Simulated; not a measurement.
# Zn2Al4O8, a composed functional: a self-consistent calculation at fixed positions

Program: an electronic-structure code (development build), plane waves with its own PAW datasets. The cell matches entry 9006214 of the Crystallography Open Database, at 1.044 times its volume per atom.

## Input

Lengths are in Å, energies in eV and positions fractional. Keys for the starting density, mixing and convergence are left out.

```yaml
crystal:
  lattice:
    - [0.0, 4.10211956, 4.10211956]
    - [4.10211956, 0.0, 4.10211956]
    - [4.10211956, 4.10211956, 0.0]
  atoms:
    - { symbol: Zn, position: [0.125, 0.125, 0.125] }
    - { symbol: Zn, position: [0.875, 0.875, 0.875] }
    - { symbol: Al, position: [0.5, 0.5, 0.5] }
    - { symbol: Al, position: [0.0, 0.5, 0.5] }
    - { symbol: Al, position: [0.5, 0.5, 0.0] }
    - { symbol: Al, position: [0.5, 0.0, 0.5] }
    - { symbol: O, position: [0.2639, 0.2639, 0.2639] }
    - { symbol: O, position: [0.2917, 0.7361, 0.7361] }
    - { symbol: O, position: [0.2639, 0.2639, 0.7083] }
    - { symbol: O, position: [0.7361, 0.2917, 0.7361] }
    - { symbol: O, position: [0.7083, 0.2639, 0.2639] }
    - { symbol: O, position: [0.7361, 0.7361, 0.7361] }
    - { symbol: O, position: [0.2639, 0.7083, 0.2639] }
    - { symbol: O, position: [0.7361, 0.7361, 0.2917] }
kpoints:
  mp_grid: { grid: [4, 4, 4], shift: [0.0, 0.0, 0.0] }
magnetization:
  spin_polarized: false
scf:
  occupations: { method: fermi_dirac }
  lower_state_search: "off"
hamiltonian:
  pseudopotentials: { kind: paw }
  xc: { exchange: r2scan, correlation: pbe }
basis:
  ecutwfc: 500
```

## Result

- Free energy: -13380.9095 eV per cell, -955.7793 eV per atom (its zero depends on the PAW datasets)
- Energy extrapolated to zero smearing: -13380.9095 eV per cell
- Valence electrons: 84
- k-points at the start of the run: 8
- Spin: not polarised

Electrons near each atom are the smooth valence density's integral over a sphere (radii in Å: Zn 1.40, Al 1.40, O 0.95). The spheres may overlap, only waves up to 11 Å⁻¹ are summed, and the values aren't ionic charges.

| Atom | Electrons |
|---|---|
| Zn 1 | 11.75 |
| Zn 2 | 11.75 |
| Al 3 | 3.51 |
| Al 4 | 3.51 |
| Al 5 | 3.51 |
| Al 6 | 3.51 |
| O 7 | 5.88 |
| O 8 | 5.88 |
| O 9 | 5.88 |
| O 10 | 5.88 |
| O 11 | 5.88 |
| O 12 | 5.88 |
| O 13 | 5.88 |
| O 14 | 5.88 |

Long-wave Fourier components of the smooth valence density, as its integral over the cell times exp(-iG·r), in electrons:

| h k l | d, Å | Re | Im |
|---|---|---|---|
| 0 0 1 | 4.737 | 5.73 | 0.00 |
| 0 1 0 | 4.737 | 5.73 | 0.00 |
| 1 0 0 | 4.737 | 5.73 | 0.00 |
| 1 1 1 | 4.737 | -5.73 | 0.00 |
| 0 1 -1 | 2.901 | 17.6 | 0.00 |
| 1 0 -1 | 2.901 | 17.6 | 0.00 |
| 1 1 2 | 2.901 | -17.6 | 0.00 |
| 1 2 1 | 2.901 | -17.6 | 0.00 |
| 1 -1 0 | 2.901 | 17.6 | 0.00 |
| 2 1 1 | 2.901 | -17.6 | 0.00 |
| 0 1 2 | 2.474 | -9.48 | 0.00 |
| 0 2 1 | 2.474 | -9.48 | 0.00 |
| 1 0 2 | 2.474 | -9.48 | 0.00 |
| 1 1 -1 | 2.474 | 9.48 | 0.00 |

This state isn't known to be the ground state.
